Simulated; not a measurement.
# S, PBE: a self-consistent calculation at fixed positions

Program: an electronic-structure code (development build), plane waves with its own PAW datasets. The system is an isolated atom, molecule or cluster in a periodic box.

## Input

Lengths are in Å, energies in eV and positions fractional. Keys for the starting density, mixing and convergence are left out.

```yaml
crystal:
  lattice:
    - [8.615861, 0.0, 0.0]
    - [0.0, 8.118268, 0.0]
    - [0.0, 0.0, 5.495746]
  atoms:
    - { symbol: S, position: [0.529978, 0.133617, 0.614374] }
kpoints:
  mp_grid: { grid: [1, 1, 1], shift: [0.0, 0.0, 0.0] }
magnetization:
  spin_polarized: false
scf:
  occupations: { method: fermi_dirac }
  lower_state_search: "off"
hamiltonian:
  pseudopotentials: { kind: paw }
  xc: pbe
basis:
  ecutwfc: 420
```

## Result

- Free energy: -898.2899 eV per cell, -898.2899 eV per atom (its zero depends on the PAW datasets)
- Energy extrapolated to zero smearing: -898.0994 eV per cell
- Valence electrons: 6
- k-points at the start of the run: 1
- Spin: not polarised

Electrons near each atom are the smooth valence density's integral over a sphere (radii in Å: S 1.32). The spheres may overlap, only waves up to 11 Å⁻¹ are summed, and the values aren't ionic charges.

| Atom | Electrons |
|---|---|
| S 1 | 4.70 |

Long-wave Fourier components of the smooth valence density, as its integral over the cell times exp(-iG·r), in electrons:

| h k l | d, Å | Re | Im |
|---|---|---|---|
| 1 0 0 | 8.616 | -5.26 | 1.00 |
| 0 1 0 | 8.118 | 3.53 | -3.93 |
| 1 1 0 | 5.909 | -2.44 | 4.05 |
| 1 -1 0 | 5.909 | -3.76 | -2.87 |
| 0 0 1 | 5.496 | -3.46 | 3.03 |
| 1 0 1 | 4.633 | 2.54 | -3.25 |
| 1 0 -1 | 4.633 | 3.56 | 2.09 |
| 0 1 1 | 4.551 | -0.05 | 4.07 |
| 0 1 -1 | 4.551 | -4.04 | 0.49 |
| 2 0 0 | 4.308 | 3.59 | -1.42 |
| 0 2 0 | 4.059 | -0.40 | -3.64 |
| 1 1 1 | 4.024 | -0.64 | -3.60 |
| 1 1 -1 | 4.024 | 3.49 | -1.11 |
| 1 -1 1 | 4.024 | 3.65 | -0.25 |

This state isn't known to be the ground state.
